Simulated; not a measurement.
# RbF3V, HSE06: a self-consistent calculation at fixed positions

Program: an electronic-structure code (development build), plane waves with its own PAW datasets. The cell is strained, with displaced atoms. It was generated, and needn't be a real material.

## Input

Lengths are in Å, energies in eV and positions fractional. Keys for the starting density, mixing and convergence are left out.

```yaml
crystal:
  lattice:
    - [4.212657, -0.022444, 0.012659]
    - [-0.022444, 4.082986, -0.056954]
    - [0.012659, -0.056954, 4.146227]
  atoms:
    - { symbol: Rb, position: [0.946926, 0.990729, 0.005575] }
    - { symbol: F, position: [0.527586, 0.467929, 0.954848] }
    - { symbol: F, position: [0.956153, 0.482848, 0.542161] }
    - { symbol: F, position: [0.513589, 0.991479, 0.484931] }
    - { symbol: V, position: [0.501669, 0.459976, 0.509366], spin: 2.0 }
kpoints:
  mp_grid: { grid: [4, 5, 4], shift: [0, 0, 0] }
magnetization:
  spin_polarized: true
scf:
  occupations: { method: fermi_dirac }
hamiltonian:
  pseudopotentials: { kind: paw }
  xc: hse06
basis:
  ecutwfc: 420
```

## Result

- Free energy: -8611.2344 eV per cell, -1722.2469 eV per atom (its zero depends on the PAW datasets)
- Energy extrapolated to zero smearing: -8611.2344 eV per cell
- Valence electrons: 43
- k-points at the start of the run: 42
- Spin: collinear
- Total spin moment of the cell: about 3.0 μB

Electrons near each atom are the smooth valence density's integral over a sphere (radii in Å: Rb 1.40, F 0.96, V 1.40). The spheres may overlap, only waves up to 11 Å⁻¹ are summed, and the values aren't ionic charges. The spin moments are the program's own, from other spheres that don't overlap.

| Atom | Electrons | Spin moment, μB |
|---|---|---|
| Rb 1 | 7.51 | 0.00 |
| F 2 | 6.82 | 0.03 |
| F 3 | 6.79 | 0.02 |
| F 4 | 6.81 | 0.03 |
| V 5 | 12.72 | 2.04 |

Long-wave Fourier components of the smooth valence density, as its integral over the cell times exp(-iG·r), in electrons:

| h k l | d, Å | Re | Im |
|---|---|---|---|
| 1 0 0 | 4.212 | -10.9 | 5.38 |
| 0 0 1 | 4.145 | -10.5 | 3.20 |
| 0 1 0 | 4.082 | -9.99 | -3.73 |
| 1 0 1 | 2.963 | 6.77 | 0.00 |
| 0 1 -1 | 2.949 | 6.12 | 5.62 |
| 1 -1 0 | 2.947 | 6.20 | -3.24 |
| 1 0 -1 | 2.946 | 7.86 | 0.48 |
| 1 1 0 | 2.916 | 6.67 | 1.79 |
| 0 1 1 | 2.869 | 7.14 | -2.53 |
| 1 -1 1 | 2.430 | 10.6 | 1.88 |
| 1 1 -1 | 2.403 | 9.08 | 0.17 |
| 1 -1 -1 | 2.375 | 8.51 | 0.28 |
| 1 1 1 | 2.367 | 9.67 | 2.03 |
| 2 0 0 | 2.106 | 19.7 | 1.28 |

This state isn't known to be the ground state. A hybrid can settle in a wrong state on a partly filled d or f shell, so these values are doubtful.
